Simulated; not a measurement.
# TlLu, r2SCAN with spin-orbit coupling: a self-consistent calculation at fixed positions

Program: an electronic-structure code (development build), plane waves with its own PAW datasets. The cell is a known structure type with other elements put in, then strained and with its atoms displaced. It was generated, and needn't be a real material.

## Input

Lengths are in Å, energies in eV and positions fractional. Keys for the starting density, mixing and convergence are left out.

```yaml
crystal:
  lattice:
    - [3.660968, 0.003149, 0.003857]
    - [0.003149, 3.686536, 0.050977]
    - [0.003857, 0.050977, 3.663531]
  atoms:
    - { symbol: Tl, position: [0.491749, 0.504065, 0.507142] }
    - { symbol: Lu, position: [0.015553, 0.993143, 0.994253] }
kpoints:
  mp_grid: { grid: [5, 5, 5], shift: [0.0, 0.5, 0.0] }
magnetization:
  noncollinear: true
  spin_orbit: true
scf:
  occupations: { method: fermi_dirac }
hamiltonian:
  pseudopotentials: { kind: paw_fr }
  xc: r2scan
basis:
  ecutwfc: 500
```

## Result

- Free energy: -26145.3119 eV per cell, -13072.6560 eV per atom (its zero depends on the PAW datasets)
- Energy extrapolated to zero smearing: -26145.2903 eV per cell
- Valence electrons: 38
- k-points at the start of the run: 63
- Spin: spinor wavefunctions, with every site's spin moment under 0.01 μB

Electrons near each atom are the smooth valence density's integral over a sphere (radii in Å: Tl 1.40, Lu 1.40). The spheres may overlap, only waves up to 11 Å⁻¹ are summed, and the values aren't ionic charges.

| Atom | Electrons |
|---|---|
| Tl 1 | 11.53 |
| Lu 2 | 22.81 |

Long-wave Fourier components of the smooth valence density, as its integral over the cell times exp(-iG·r), in electrons:

| h k l | d, Å | Re | Im |
|---|---|---|---|
| 0 1 0 | 3.686 | 10.6 | 1.04 |
| 0 0 1 | 3.663 | 10.6 | 1.07 |
| 1 0 0 | 3.661 | 10.5 | -2.30 |
| 0 1 1 | 2.635 | 21.6 | 0.83 |
| 1 1 0 | 2.599 | 21.4 | -0.70 |
| 1 -1 0 | 2.595 | 21.2 | -1.74 |
| 1 0 1 | 2.592 | 21.3 | -0.92 |
| 1 0 -1 | 2.587 | 21.2 | -1.52 |
| 0 1 -1 | 2.563 | 21.1 | 0.22 |
| 1 1 1 | 2.141 | 9.26 | -0.17 |
| 1 -1 -1 | 2.136 | 9.08 | -2.88 |
| 1 -1 1 | 2.100 | 9.11 | -1.52 |
| 1 1 -1 | 2.099 | 9.14 | -1.49 |
| 0 2 0 | 1.843 | 14.6 | 0.83 |

This state isn't known to be the ground state.
